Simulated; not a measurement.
# Tb2Ga4Ag4, PBE: a self-consistent calculation at fixed positions

Program: an electronic-structure code (development build), plane waves with its own PAW datasets. The cell is a known structure type with other elements put in, at an estimated volume. It was generated, and needn't be a real material.

## Input

Lengths are in Å, energies in eV and positions fractional. Keys for the starting density, mixing and convergence are left out.

```yaml
crystal:
  lattice:
    - [0.0, 8.5148334, 0.0]
    - [4.2574167, 0.0, 0.0]
    - [2.12870886, 2.12870886, -5.52676624]
  atoms:
    - { symbol: Tb, position: [0.0, 0.0, 0.0], spin: 6.0 }
    - { symbol: Tb, position: [0.5, 0.0, 0.0], spin: -6.0 }
    - { symbol: Ga, position: [0.19815, 0.3963, 0.2074] }
    - { symbol: Ga, position: [0.69815, 0.3963, 0.2074] }
    - { symbol: Ga, position: [0.30185, 0.6037, 0.7926] }
    - { symbol: Ga, position: [0.80185, 0.6037, 0.7926] }
    - { symbol: Ag, position: [0.375, 0.25, 0.5] }
    - { symbol: Ag, position: [0.875, 0.25, 0.5] }
    - { symbol: Ag, position: [0.125, 0.75, 0.5] }
    - { symbol: Ag, position: [0.625, 0.75, 0.5] }
kpoints:
  mp_grid: { grid: [3, 5, 3], shift: [0.0, 0.0, 0.0] }
magnetization:
  spin_polarized: true
scf:
  occupations: { method: gaussian, width: 0.0398 }
hamiltonian:
  pseudopotentials: { kind: paw }
  xc: pbe
basis:
  ecutwfc: 420
```

## Result

- Free energy: -65385.0142 eV per cell, -6538.5014 eV per atom (its zero depends on the PAW datasets)
- Energy extrapolated to zero smearing: -65385.0104 eV per cell
- Valence electrons: 166
- k-points at the start of the run: 23
- Spin: collinear
- Total spin moment of the cell: about 0.0 μB

Electrons near each atom are the smooth valence density's integral over a sphere (radii in Å: Tb 1.40, Ga 1.40, Ag 1.40). The spheres may overlap, only waves up to 11 Å⁻¹ are summed, and the values aren't ionic charges. The spin moments are the program's own, from other spheres that don't overlap.

| Atom | Electrons | Spin moment, μB |
|---|---|---|
| Tb 1 | 16.64 | 5.85 |
| Tb 2 | 16.64 | -5.85 |
| Ga 3 | 12.26 | 0.00 |
| Ga 4 | 12.26 | 0.00 |
| Ga 5 | 12.26 | 0.00 |
| Ga 6 | 12.26 | 0.00 |
| Ag 7 | 18.12 | 0.00 |
| Ag 8 | 18.12 | 0.00 |
| Ag 9 | 18.12 | 0.00 |
| Ag 10 | 18.12 | 0.00 |

Long-wave Fourier components of the smooth valence density, as its integral over the cell times exp(-iG·r), in electrons:

| h k l | d, Å | Re | Im |
|---|---|---|---|
| 0 0 1 | 5.527 | -22.7 | 0.00 |
| 2 0 1 | 3.973 | -5.47 | 0.00 |
| 0 1 1 | 3.973 | -5.50 | 0.00 |
| 0 1 0 | 3.973 | -5.49 | 0.00 |
| 2 0 0 | 3.973 | -5.46 | 0.00 |
| 2 -1 0 | 3.010 | 8.71 | 0.00 |
| 2 1 1 | 3.010 | 8.71 | 0.00 |
| 2 0 2 | 2.786 | 34.7 | 0.00 |
| 0 1 2 | 2.786 | 34.6 | 0.00 |
| 0 1 -1 | 2.786 | 34.6 | 0.00 |
| 2 0 -1 | 2.786 | 34.6 | 0.00 |
| 0 0 2 | 2.763 | 39.1 | 0.00 |
| 2 1 2 | 2.644 | 75.1 | 0.00 |
| 2 -1 1 | 2.644 | 75.1 | 0.00 |

This state isn't known to be the ground state. An open f shell has many self-consistent states, and a run often ends in a higher one.
